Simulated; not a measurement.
# N4C4Na4Se4, a composed functional: a self-consistent calculation at fixed positions

Program: an electronic-structure code (development build), plane waves with its own PAW datasets. The cell is a known structure type with other elements put in, then strained and with its atoms displaced. It was generated, and needn't be a real material.

## Input

Lengths are in Å, energies in eV and positions fractional. Keys for the starting density, mixing and convergence are left out.

```yaml
crystal:
  lattice:
    - [4.234245, -0.002045, -0.001704]
    - [-0.002839, 5.865528, 0.002554]
    - [-0.005605, 0.006054, 13.909899]
  atoms:
    - { symbol: "N", position: [0.239656, 0.710989, 0.067] }
    - { symbol: "N", position: [0.240047, 0.80321, 0.561423] }
    - { symbol: "N", position: [0.753513, 0.293326, 0.939072] }
    - { symbol: "N", position: [0.742072, 0.207558, 0.430576] }
    - { symbol: C, position: [0.252578, 0.884295, 0.113604] }
    - { symbol: C, position: [0.260767, 0.599278, 0.613525] }
    - { symbol: C, position: [0.746585, 0.125464, 0.884022] }
    - { symbol: C, position: [0.730708, 0.383304, 0.381464] }
    - { symbol: Na, position: [0.252765, 0.945723, 0.391522] }
    - { symbol: Na, position: [0.244764, 0.57824, 0.890326] }
    - { symbol: Na, position: [0.746297, 0.062443, 0.607249] }
    - { symbol: Na, position: [0.745587, 0.441505, 0.106177] }
    - { symbol: Se, position: [0.252611, 0.120343, 0.185521] }
    - { symbol: Se, position: [0.250717, 0.384645, 0.689156] }
    - { symbol: Se, position: [0.754241, 0.895185, 0.815338] }
    - { symbol: Se, position: [0.750146, 0.621744, 0.31413] }
kpoints:
  mp_grid: { grid: [4, 3, 2], shift: [0.5, 0.0, 0.5] }
magnetization:
  spin_polarized: false
scf:
  occupations: { method: fermi_dirac }
  lower_state_search: "off"
hamiltonian:
  pseudopotentials: { kind: paw }
  xc: { exchange: rpw86, correlation: pbe }
basis:
  ecutwfc: 420
```

## Result

- Free energy: -30566.1723 eV per cell, -1910.3858 eV per atom (its zero depends on the PAW datasets)
- Energy extrapolated to zero smearing: -30566.1723 eV per cell
- Valence electrons: 136
- k-points at the start of the run: 12
- Spin: not polarised

Electrons near each atom are the smooth valence density's integral over a sphere (radii in Å: N 1.02, C 1.06, Na 1.40, Se 1.40). The spheres may overlap, only waves up to 11 Å⁻¹ are summed, and the values aren't ionic charges.

| Atom | Electrons |
|---|---|
| N 1 | 5.23 |
| N 2 | 4.83 |
| N 3 | 5.13 |
| N 4 | 5.16 |
| C 5 | 4.73 |
| C 6 | 4.27 |
| C 7 | 4.69 |
| C 8 | 4.66 |
| Na 9 | 8.22 |
| Na 10 | 8.20 |
| Na 11 | 8.20 |
| Na 12 | 8.21 |
| Se 13 | 15.43 |
| Se 14 | 15.55 |
| Se 15 | 15.55 |
| Se 16 | 15.48 |

Long-wave Fourier components of the smooth valence density, as its integral over the cell times exp(-iG·r), in electrons:

| h k l | d, Å | Re | Im |
|---|---|---|---|
| 0 0 1 | 13.910 | 0.49 | -0.31 |
| 0 0 2 | 6.955 | -19.2 | 0.75 |
| 0 1 0 | 5.865 | 1.17 | -0.56 |
| 0 1 1 | 5.406 | -3.15 | 0.51 |
| 0 1 -1 | 5.403 | -4.00 | -0.07 |
| 0 0 3 | 4.637 | -0.14 | -1.03 |
| 0 1 2 | 4.486 | -16.8 | 1.88 |
| 0 1 -2 | 4.482 | 17.3 | -0.25 |
| 1 0 0 | 4.234 | -0.43 | 0.03 |
| 1 0 -1 | 4.052 | 0.71 | -0.85 |
| 1 0 1 | 4.050 | 1.16 | 0.94 |
| 0 1 3 | 3.639 | -29.4 | 0.42 |
| 0 1 -3 | 3.636 | -26.8 | -0.99 |
| 1 0 -2 | 3.618 | 28.7 | 0.29 |

This state isn't known to be the ground state.
